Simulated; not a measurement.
# O6W2, RPBE +U: a self-consistent calculation at fixed positions

Program: an electronic-structure code (development build), plane waves with its own PAW datasets. The cell matches entry 1521534 of the Crystallography Open Database, at 1.000 times its volume per atom.

## Input

Lengths are in Å, energies in eV and positions fractional. Keys for the starting density, mixing and convergence are left out.

```yaml
crystal:
  lattice:
    - [5.558, 0.0, 0.0]
    - [0.0, 5.558, 0.0]
    - [0.0, 0.0, 3.745]
  atoms:
    - { symbol: O, position: [0.25, 0.25, 0.478] }
    - { symbol: O, position: [0.75, 0.75, 0.522] }
    - { symbol: W, position: [0.25, 0.25, 0.9271] }
    - { symbol: W, position: [0.75, 0.75, 0.0729] }
    - { symbol: O, position: [0.0, 0.0, 0.0] }
    - { symbol: O, position: [0.5, 0.0, 0.0] }
    - { symbol: O, position: [0.5, 0.5, 0.0] }
    - { symbol: O, position: [0.0, 0.5, 0.0] }
kpoints:
  mp_grid: { grid: [3, 3, 5], shift: [0.0, 0.0, 0.0] }
magnetization:
  spin_polarized: false
scf:
  occupations: { method: gaussian, width: 0.0441 }
  lower_state_search: "off"
hamiltonian:
  pseudopotentials: { kind: paw }
  xc: rpbe
  hubbard:
    projectors: all-electron-ortho-atomic
    sites: [{ species: W, l: d, u_eff: 3.2 }]
basis:
  ecutwfc: 420
```

## Result

- Free energy: -24204.4200 eV per cell, -3025.5525 eV per atom (its zero depends on the PAW datasets)
- Energy extrapolated to zero smearing: -24204.4200 eV per cell
- Valence electrons: 64
- k-points at the start of the run: 9
- Spin: not polarised

Electrons near each atom are the smooth valence density's integral over a sphere (radii in Å: O 0.95, W 1.40). The spheres may overlap, only waves up to 11 Å⁻¹ are summed, and the values aren't ionic charges.

| Atom | Electrons |
|---|---|
| O 1 | 5.95 |
| O 2 | 5.95 |
| W 3 | 13.39 |
| W 4 | 13.39 |
| O 5 | 5.73 |
| O 6 | 5.73 |
| O 7 | 5.73 |
| O 8 | 5.73 |

Eigenvalues of the Hubbard occupation matrices (for one spin):

- W 3 5d: 0.33 0.35 0.35 0.37 0.39
- W 4 5d: 0.33 0.35 0.35 0.37 0.39

Long-wave Fourier components of the smooth valence density, as its integral over the cell times exp(-iG·r), in electrons:

| h k l | d, Å | Re | Im |
|---|---|---|---|
| 1 1 0 | 3.930 | -28.0 | 0.00 |
| 1 -1 0 | 3.930 | 28.0 | 0.00 |
| 0 0 1 | 3.745 | 25.7 | 0.00 |
| 0 1 1 | 3.106 | 5.28 | 0.00 |
| 0 1 -1 | 3.106 | -5.28 | 0.00 |
| 1 0 1 | 3.106 | 5.28 | 0.00 |
| 1 0 -1 | 3.106 | -5.28 | 0.00 |
| 0 2 0 | 2.779 | -4.39 | 0.00 |
| 2 0 0 | 2.779 | -4.39 | 0.00 |
| 1 1 1 | 2.711 | -2.92 | 0.00 |
| 1 1 -1 | 2.711 | -2.92 | 0.00 |
| 1 -1 1 | 2.711 | 2.92 | 0.00 |
| 1 -1 -1 | 2.711 | 2.92 | 0.00 |
| 0 2 1 | 2.232 | 12.2 | 0.00 |

This state isn't known to be the ground state.
